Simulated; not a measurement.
# F6Pb, PBE: a self-consistent calculation at fixed positions

Program: an electronic-structure code (development build), plane waves with its own PAW datasets. The system is an isolated atom, molecule or cluster in a periodic box.

## Input

Lengths are in Å, energies in eV and positions fractional. Keys for the starting density, mixing and convergence are left out.

```yaml
crystal:
  lattice:
    - [12.426136, 0.0, 0.0]
    - [0.0, 12.426136, 0.0]
    - [0.0, 0.0, 12.426136]
  atoms:
    - { symbol: F, position: [0.303932955, 0.5, 0.5] }
    - { symbol: F, position: [0.5, 0.303932955, 0.5] }
    - { symbol: F, position: [0.5, 0.5, 0.303932955] }
    - { symbol: Pb, position: [0.5, 0.5, 0.5] }
    - { symbol: F, position: [0.696067045, 0.5, 0.5] }
    - { symbol: F, position: [0.5, 0.696067045, 0.5] }
    - { symbol: F, position: [0.5, 0.5, 0.696067045] }
kpoints:
  mp_grid: { grid: [1, 1, 1], shift: [0.0, 0.0, 0.0] }
magnetization:
  spin_polarized: false
scf:
  occupations: { method: fermi_dirac }
  lower_state_search: "off"
hamiltonian:
  pseudopotentials: { kind: paw }
  xc: pbe
basis:
  ecutwfc: 420
```

## Result

- Free energy: -16744.3143 eV per cell, -2392.0449 eV per atom (its zero depends on the PAW datasets)
- Energy extrapolated to zero smearing: -16744.0053 eV per cell
- Valence electrons: 56
- k-points at the start of the run: 1
- Spin: not polarised

Electrons near each atom are the smooth valence density's integral over a sphere (radii in Å: F 0.96, Pb 1.40). The spheres may overlap, only waves up to 11 Å⁻¹ are summed, and the values aren't ionic charges.

| Atom | Electrons |
|---|---|
| F 1 | 6.41 |
| F 2 | 6.41 |
| F 3 | 6.41 |
| Pb 4 | 11.49 |
| F 5 | 6.41 |
| F 6 | 6.41 |
| F 7 | 6.41 |

Long-wave Fourier components of the smooth valence density, as its integral over the cell times exp(-iG·r), in electrons:

| h k l | d, Å | Re | Im |
|---|---|---|---|
| 0 0 1 | 12.426 | -45.3 | 0.00 |
| 0 1 0 | 12.426 | -45.3 | 0.00 |
| 1 0 0 | 12.426 | -45.3 | 0.00 |
| 0 1 1 | 8.787 | 35.0 | 0.00 |
| 0 1 -1 | 8.787 | 35.0 | 0.00 |
| 1 0 1 | 8.787 | 35.0 | 0.00 |
| 1 0 -1 | 8.787 | 35.0 | 0.00 |
| 1 1 0 | 8.787 | 35.0 | 0.00 |
| 1 -1 0 | 8.787 | 35.0 | 0.00 |
| 1 1 1 | 7.174 | -25.1 | 0.00 |
| 1 1 -1 | 7.174 | -25.1 | 0.00 |
| 1 -1 1 | 7.174 | -25.1 | 0.00 |
| 1 -1 -1 | 7.174 | -25.1 | 0.00 |
| 0 0 2 | 6.213 | 27.4 | 0.00 |

This state isn't known to be the ground state.
